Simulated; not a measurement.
# CaAl2Ge2, PBEsol: a self-consistent calculation at fixed positions

Program: an electronic-structure code (development build), plane waves with its own PAW datasets. The cell is strained, with displaced atoms. It was generated, and needn't be a real material.

## Input

Lengths are in Å, energies in eV and positions fractional. Keys for the starting density, mixing and convergence are left out.

```yaml
crystal:
  lattice:
    - [4.206173, -0.018139, -0.015777]
    - [-2.118796, 3.72761, -0.014145]
    - [-0.027114, -0.043724, 7.348562]
  atoms:
    - { symbol: Ca, position: [0.079323, 0.035034, 0.979886] }
    - { symbol: Al, position: [0.275302, 0.654785, 0.585397] }
    - { symbol: Al, position: [0.65887, 0.279832, 0.350915] }
    - { symbol: Ge, position: [0.243376, 0.692707, 0.285021] }
    - { symbol: Ge, position: [0.645586, 0.240897, 0.737275] }
kpoints:
  mp_grid: { grid: [5, 5, 3], shift: [0.0, 0.0, 0.0] }
magnetization:
  spin_polarized: false
scf:
  occupations: { method: fermi_dirac }
  lower_state_search: "off"
hamiltonian:
  pseudopotentials: { kind: paw }
  xc: pbesol
basis:
  ecutwfc: 420
```

## Result

- Free energy: -11349.7548 eV per cell, -2269.9510 eV per atom (its zero depends on the PAW datasets)
- Energy extrapolated to zero smearing: -11349.7366 eV per cell
- Valence electrons: 44
- k-points at the start of the run: 38
- Spin: not polarised

Electrons near each atom are the smooth valence density's integral over a sphere (radii in Å: Ca 1.40, Al 1.40, Ge 1.40). The spheres may overlap, only waves up to 11 Å⁻¹ are summed, and the values aren't ionic charges.

| Atom | Electrons |
|---|---|
| Ca 1 | 8.43 |
| Al 2 | 2.24 |
| Al 3 | 2.20 |
| Ge 4 | 13.43 |
| Ge 5 | 13.05 |

Long-wave Fourier components of the smooth valence density, as its integral over the cell times exp(-iG·r), in electrons:

| h k l | d, Å | Re | Im |
|---|---|---|---|
| 0 0 1 | 7.348 | 1.48 | 0.74 |
| 0 1 0 | 3.718 | 2.46 | -2.22 |
| 1 -1 0 | 3.675 | -14.4 | -4.51 |
| 0 0 2 | 3.674 | -14.0 | 4.60 |
| 1 0 0 | 3.648 | -1.08 | -5.54 |
| 0 1 -1 | 3.334 | -12.0 | -7.56 |
| 0 1 1 | 3.302 | 25.9 | 2.07 |
| 1 -1 -1 | 3.287 | 0.79 | -3.99 |
| 1 -1 1 | 3.286 | 17.7 | -0.05 |
| 1 0 -1 | 3.283 | 22.8 | 4.75 |
| 1 0 1 | 3.251 | -11.0 | -6.73 |
| 0 1 -2 | 2.629 | 11.4 | 0.50 |
| 1 0 -2 | 2.605 | 3.99 | -3.29 |
| 1 -1 -2 | 2.599 | 20.7 | 2.51 |

This state isn't known to be the ground state.
